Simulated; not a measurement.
# In2GdRh2, a composed functional: a self-consistent calculation at fixed positions

Program: an electronic-structure code (development build), plane waves with its own PAW datasets. The cell is a known structure type with other elements put in, at an estimated volume. It was generated, and needn't be a real material.

## Input

Lengths are in Å, energies in eV and positions fractional. Keys for the starting density, mixing and convergence are left out.

```yaml
crystal:
  lattice:
    - [0.0, 4.360243, 0.0]
    - [4.360243, 0.0, 0.0]
    - [2.180121, 2.180121, -5.488418]
  atoms:
    - { symbol: In, position: [0.372, 0.372, 0.256] }
    - { symbol: In, position: [0.628, 0.628, 0.744] }
    - { symbol: Gd, position: [0.0, 0.0, 0.0], spin: 7.0 }
    - { symbol: Rh, position: [0.75, 0.25, 0.5], spin: 1.0 }
    - { symbol: Rh, position: [0.25, 0.75, 0.5], spin: 1.0 }
kpoints:
  mp_grid: { grid: [3, 3, 2], shift: [0, 0, 0] }
magnetization:
  spin_polarized: true
scf:
  occupations: { method: fermi_dirac, width: 0.0978 }
hamiltonian:
  pseudopotentials: { kind: paw }
  xc:
    exchange: pbe
    correlation: pbe
    exx: { coeff: 0.347, omega: 0.18 }
basis:
  ecutwfc: 420
```

## Result

The hybrid ran on the mesh above. Its free energy and density were then corrected to a 5×5×4 mesh, by adding the change that a PBE run showed between the two meshes.

- Free energy: -33356.4412 eV per cell, -6671.2882 eV per atom (its zero depends on the PAW datasets)
- Valence electrons: 78
- k-points at the start of the run: 8
- Spin: collinear
- Total spin moment of the cell: about 7.3 μB

Electrons near each atom are the smooth valence density's integral over a sphere (radii in Å: In 1.40, Gd 1.40, Rh 1.40). The spheres may overlap, only waves up to 11 Å⁻¹ are summed, and the values aren't ionic charges. The spin moments are the program's own, from other spheres that don't overlap.

| Atom | Electrons | Spin moment, μB |
|---|---|---|
| In 1 | 11.85 | 0.00 |
| In 2 | 11.85 | 0.00 |
| Gd 3 | 15.45 | 7.20 |
| Rh 4 | 16.39 | -0.07 |
| Rh 5 | 16.39 | -0.07 |

Long-wave Fourier components of the smooth valence density, as its integral over the cell times exp(-iG·r), in electrons:

| h k l | d, Å | Re | Im |
|---|---|---|---|
| 0 0 1 | 5.488 | -15.7 | 0.00 |
| 0 1 0 | 4.052 | -0.31 | 0.00 |
| 0 1 1 | 4.052 | -0.32 | 0.00 |
| 1 0 0 | 4.052 | -0.31 | 0.00 |
| 1 0 1 | 4.052 | -0.32 | 0.00 |
| 1 1 1 | 3.083 | 3.98 | 0.00 |
| 1 -1 0 | 3.083 | 3.98 | 0.00 |
| 0 1 2 | 2.803 | 20.2 | 0.00 |
| 0 1 -1 | 2.803 | 20.2 | 0.00 |
| 1 0 2 | 2.803 | 20.2 | 0.00 |
| 1 0 -1 | 2.803 | 20.2 | 0.00 |
| 0 0 2 | 2.744 | 15.2 | 0.00 |
| 1 1 2 | 2.688 | 28.2 | 0.00 |
| 1 1 0 | 2.688 | 28.2 | 0.00 |

This state isn't known to be the ground state.
